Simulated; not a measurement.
# Fe4As4S4, PBE: a self-consistent calculation at fixed positions

Program: an electronic-structure code (development build), plane waves with its own PAW datasets. The cell is a slab in vacuum. It was generated, and needn't be a real material.

## Input

Lengths are in Å, energies in eV and positions fractional. Keys for the starting density, mixing and convergence are left out.

```yaml
crystal:
  lattice:
    - [5.823639, 0.0, 0.0]
    - [0.103313, -5.661054, 0.0]
    - [0.0, 0.0, 16.852179]
  atoms:
    - { symbol: Fe, position: [0.971732, 0.984962, 0.253045] }
    - { symbol: Fe, position: [0.615663, 0.004283, 0.072938] }
    - { symbol: Fe, position: [0.479891, 0.507811, 0.252686] }
    - { symbol: Fe, position: [0.171325, 0.486465, 0.074949] }
    - { symbol: As, position: [0.113023, 0.363993, 0.200584] }
    - { symbol: As, position: [0.498875, 0.646402, 0.104507] }
    - { symbol: As, position: [0.565531, 0.104538, 0.206962] }
    - { symbol: As, position: [0.993567, 0.854223, 0.107276] }
    - { symbol: S, position: [0.833164, 0.616638, 0.259124] }
    - { symbol: S, position: [0.7302, 0.373477, 0.060165] }
    - { symbol: S, position: [0.360039, 0.826986, 0.264567] }
    - { symbol: S, position: [0.237713, 0.12074, 0.053397] }
kpoints:
  mp_grid: { grid: [3, 3, 1], shift: [0.5, 0.0, 0.0] }
magnetization:
  spin_polarized: false
scf:
  occupations: { method: cold, width: 0.0973 }
  lower_state_search: "off"
hamiltonian:
  pseudopotentials: { kind: paw }
  xc: pbe
basis:
  ecutwfc: 420
```

## Result

- Free energy: -40952.4350 eV per cell, -3412.7029 eV per atom (its zero depends on the PAW datasets)
- Energy extrapolated to zero smearing: -40952.4273 eV per cell
- Valence electrons: 148
- k-points at the start of the run: 5
- Spin: not polarised

Electrons near each atom are the smooth valence density's integral over a sphere (radii in Å: Fe 1.40, As 1.40, S 1.32). The spheres may overlap, only waves up to 11 Å⁻¹ are summed, and the values aren't ionic charges.

| Atom | Electrons |
|---|---|
| Fe 1 | 15.66 |
| Fe 2 | 16.18 |
| Fe 3 | 16.37 |
| Fe 4 | 16.27 |
| As 5 | 14.22 |
| As 6 | 14.55 |
| As 7 | 14.25 |
| As 8 | 14.19 |
| S 9 | 5.46 |
| S 10 | 5.46 |
| S 11 | 5.75 |
| S 12 | 5.52 |

Long-wave Fourier components of the smooth valence density, as its integral over the cell times exp(-iG·r), in electrons:

| h k l | d, Å | Re | Im |
|---|---|---|---|
| 0 0 1 | 16.852 | 69.4 | -108 |
| 0 0 2 | 8.426 | -31.5 | -71.6 |
| 1 0 0 | 5.823 | -7.07 | -4.81 |
| 0 1 0 | 5.661 | 0.55 | 4.12 |
| 0 0 3 | 5.617 | -17.8 | -5.77 |
| 1 0 1 | 5.503 | -6.89 | 0.89 |
| 1 0 -1 | 5.503 | -1.01 | -8.00 |
| 0 1 1 | 5.366 | 2.39 | 2.62 |
| 0 1 -1 | 5.366 | -1.71 | 3.24 |
| 1 0 2 | 4.790 | -4.12 | 2.63 |
| 1 0 -2 | 4.790 | 3.72 | -3.68 |
| 0 1 2 | 4.699 | 3.29 | 4.75 |
| 0 1 -2 | 4.699 | -3.78 | 4.95 |
| 0 0 4 | 4.213 | 15.7 | -26.5 |

This state isn't known to be the ground state.
